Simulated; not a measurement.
# Ge2Tb2Ti2, r2SCAN: a self-consistent calculation at fixed positions

Program: an electronic-structure code (development build), plane waves with its own PAW datasets. The cell matches entry 1522161 of the Crystallography Open Database, at 1.029 times its volume per atom.

## Input

Lengths are in Å, energies in eV and positions fractional. Keys for the starting density, mixing and convergence are left out.

```yaml
crystal:
  lattice:
    - [4.09747285, 0.0, 0.0]
    - [0.0, 4.09747285, 0.0]
    - [0.0, 0.0, 7.74572782]
  atoms:
    - { symbol: Ge, position: [0.25, 0.25, 0.2427] }
    - { symbol: Ge, position: [0.75, 0.75, 0.7573] }
    - { symbol: Tb, position: [0.25, 0.25, 0.6526] }
    - { symbol: Tb, position: [0.75, 0.75, 0.3474] }
    - { symbol: Ti, position: [0.75, 0.25, 0.0] }
    - { symbol: Ti, position: [0.25, 0.75, 0.0] }
kpoints:
  mp_grid: { grid: [5, 5, 3], shift: [0.0, 0.0, 0.5] }
magnetization:
  spin_polarized: true
scf:
  occupations: { method: fermi_dirac, width: 0.1212 }
hamiltonian:
  pseudopotentials: { kind: paw }
  xc: r2scan
basis:
  ecutwfc: 500
```

## Result

- Free energy: -33533.2520 eV per cell, -5588.8753 eV per atom (its zero depends on the PAW datasets)
- Energy extrapolated to zero smearing: -33533.1655 eV per cell
- Valence electrons: 90
- k-points at the start of the run: 12
- Spin: collinear
- Total spin moment of the cell: about -11.1 μB

Electrons near each atom are the smooth valence density's integral over a sphere (radii in Å: Ge 1.40, Tb 1.40, Ti 1.40). The spheres may overlap, only waves up to 11 Å⁻¹ are summed, and the values aren't ionic charges. The spin moments are the program's own, from other spheres that don't overlap.

| Atom | Electrons | Spin moment, μB |
|---|---|---|
| Ge 1 | 13.17 | 0.02 |
| Ge 2 | 13.17 | 0.02 |
| Tb 3 | 16.69 | -6.19 |
| Tb 4 | 16.69 | -6.19 |
| Ti 5 | 10.78 | 0.78 |
| Ti 6 | 10.78 | 0.78 |

Long-wave Fourier components of the smooth valence density, as its integral over the cell times exp(-iG·r), in electrons:

| h k l | d, Å | Re | Im |
|---|---|---|---|
| 0 0 1 | 7.746 | 3.34 | 0.00 |
| 0 0 2 | 3.873 | -14.1 | 0.00 |
| 0 1 1 | 3.622 | -0.03 | 0.00 |
| 0 1 -1 | 3.622 | 0.03 | 0.00 |
| 1 0 1 | 3.622 | -0.03 | 0.00 |
| 1 0 -1 | 3.622 | 0.03 | 0.00 |
| 1 1 0 | 2.897 | -27.4 | 0.00 |
| 1 -1 0 | 2.897 | 27.4 | 0.00 |
| 0 1 2 | 2.815 | -22.1 | 0.00 |
| 0 1 -2 | 2.815 | 22.1 | 0.00 |
| 1 0 2 | 2.815 | -22.1 | 0.00 |
| 1 0 -2 | 2.815 | 22.1 | 0.00 |
| 1 1 1 | 2.714 | 24.6 | 0.00 |
| 1 1 -1 | 2.714 | 24.6 | 0.00 |

This state isn't known to be the ground state. An open f shell has many self-consistent states, and a run often ends in a higher one.
